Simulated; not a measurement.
# H4Ti2Fe2, PBE: a self-consistent calculation at fixed positions

Program: an electronic-structure code (development build), plane waves with its own PAW datasets. The cell is strained, with displaced atoms. It was generated, and needn't be a real material.

## Input

Lengths are in Å, energies in eV and positions fractional. Keys for the starting density, mixing and convergence are left out.

```yaml
crystal:
  lattice:
    - [4.605101, 0.012815, -0.032911]
    - [-0.551202, 4.65913, 0.014136]
    - [-0.019818, 0.006146, 2.787031]
  atoms:
    - { symbol: H, position: [0.014918, 0.989895, 0.956135] }
    - { symbol: Ti, position: [0.264831, 0.265073, 0.479027] }
    - { symbol: Ti, position: [0.697718, 0.768952, 0.497458] }
    - { symbol: H, position: [0.450377, 0.998775, 0.968791] }
    - { symbol: H, position: [0.973405, 0.51725, 0.537912] }
    - { symbol: H, position: [0.510966, 0.493861, 0.00671] }
    - { symbol: Fe, position: [0.17356, 0.715302, 0.010677] }
    - { symbol: Fe, position: [0.82738, 0.281729, 0.019648] }
kpoints:
  mp_grid: { grid: [4, 4, 6], shift: [0.5, 0.5, 0.0] }
magnetization:
  spin_polarized: false
scf:
  occupations: { method: fermi_dirac }
  lower_state_search: "off"
hamiltonian:
  pseudopotentials: { kind: paw }
  xc: pbe
basis:
  ecutwfc: 420
```

## Result

- Free energy: -14025.3799 eV per cell, -1753.1725 eV per atom (its zero depends on the PAW datasets)
- Energy extrapolated to zero smearing: -14025.2904 eV per cell
- Valence electrons: 60
- k-points at the start of the run: 48
- Spin: not polarised

Electrons near each atom are the smooth valence density's integral over a sphere (radii in Å: H 0.66, Ti 1.40, Fe 1.40). The spheres may overlap, only waves up to 11 Å⁻¹ are summed, and the values aren't ionic charges.

| Atom | Electrons |
|---|---|
| H 1 | 0.77 |
| Ti 2 | 11.34 |
| Ti 3 | 11.22 |
| H 4 | 0.69 |
| H 5 | 0.76 |
| H 6 | 0.72 |
| Fe 7 | 16.42 |
| Fe 8 | 16.28 |

Long-wave Fourier components of the smooth valence density, as its integral over the cell times exp(-iG·r), in electrons:

| h k l | d, Å | Re | Im |
|---|---|---|---|
| 0 1 0 | 4.661 | -5.50 | 0.05 |
| 1 0 0 | 4.574 | 8.90 | -0.65 |
| 1 -1 0 | 3.470 | -8.34 | 3.27 |
| 1 1 0 | 3.092 | 3.35 | -0.35 |
| 0 0 1 | 2.787 | 9.40 | -2.71 |
| 0 1 1 | 2.397 | -4.50 | 0.57 |
| 1 0 -1 | 2.394 | 10.7 | 0.48 |
| 0 1 -1 | 2.387 | -1.95 | -0.64 |
| 1 0 1 | 2.366 | 10.3 | -0.66 |
| 0 2 0 | 2.330 | -26.9 | 2.15 |
| 2 0 0 | 2.287 | -18.9 | -2.04 |
| 1 -1 -1 | 2.187 | -27.0 | -3.05 |
| 1 -2 0 | 2.180 | 1.05 | 0.82 |
| 1 -1 1 | 2.158 | -26.0 | -1.45 |

This state isn't known to be the ground state.
